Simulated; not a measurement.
# S2H4, r2SCAN: a self-consistent calculation at fixed positions

Program: an electronic-structure code (development build), plane waves with its own PAW datasets. The cell is a known structure type with other elements put in, at an estimated volume. It was generated, and needn't be a real material.

## Input

Lengths are in Å, energies in eV and positions fractional. Keys for the starting density, mixing and convergence are left out.

```yaml
crystal:
  lattice:
    - [2.070704, 3.58656, 0.0]
    - [-2.070704, 3.58656, 0.0]
    - [0.0, 0.0, 5.683729]
  atoms:
    - { symbol: S, position: [0.3333, 0.3334, 0.25] }
    - { symbol: S, position: [0.6666, 0.6667, 0.75] }
    - { symbol: H, position: [0.0, 0.0, 0.0] }
    - { symbol: H, position: [0.0, 0.0, 0.5] }
    - { symbol: H, position: [0.6667, 0.6666, 0.25] }
    - { symbol: H, position: [0.3334, 0.3333, 0.75] }
kpoints:
  mp_grid: { grid: [5, 5, 3], shift: [0.0, 0.0, 0.0] }
magnetization:
  spin_polarized: false
scf:
  occupations: { method: fermi_dirac, width: 0.105 }
  lower_state_search: "off"
hamiltonian:
  pseudopotentials: { kind: paw }
  xc: r2scan
basis:
  ecutwfc: 500
```

## Result

- Free energy: -1864.3483 eV per cell, -310.7247 eV per atom (its zero depends on the PAW datasets)
- Energy extrapolated to zero smearing: -1864.2697 eV per cell
- Valence electrons: 16
- k-points at the start of the run: 18
- Spin: not polarised

Electrons near each atom are the smooth valence density's integral over a sphere (radii in Å: S 1.32, H 0.66). The spheres may overlap, only waves up to 11 Å⁻¹ are summed, and the values aren't ionic charges.

| Atom | Electrons |
|---|---|
| S 1 | 4.79 |
| S 2 | 4.79 |
| H 3 | 0.37 |
| H 4 | 0.37 |
| H 5 | 0.37 |
| H 6 | 0.37 |

Long-wave Fourier components of the smooth valence density, as the integral over the cell of the density times exp(-iG·r), in electrons:

| h k l | d, Å | Re | Im |
|---|---|---|---|
| 0 1 0 | 3.587 | -2.64 | 0.00 |
| 1 0 0 | 3.587 | -2.64 | 0.00 |
| 1 1 0 | 3.587 | -2.64 | 0.00 |
| 0 1 1 | 3.033 | -3.48 | 0.00 |
| 0 1 -1 | 3.033 | 3.48 | 0.00 |
| 1 0 1 | 3.033 | -3.48 | 0.00 |
| 1 0 -1 | 3.033 | 3.48 | 0.00 |
| 1 1 1 | 3.033 | 3.48 | 0.00 |
| 1 1 -1 | 3.033 | -3.48 | 0.00 |
| 0 0 2 | 2.842 | -4.50 | 0.00 |
| 0 1 2 | 2.227 | 2.16 | 0.00 |
| 0 1 -2 | 2.227 | 2.16 | 0.00 |
| 1 0 2 | 2.227 | 2.16 | 0.00 |
| 1 0 -2 | 2.227 | 2.16 | 0.00 |

This state isn't known to be the ground state.
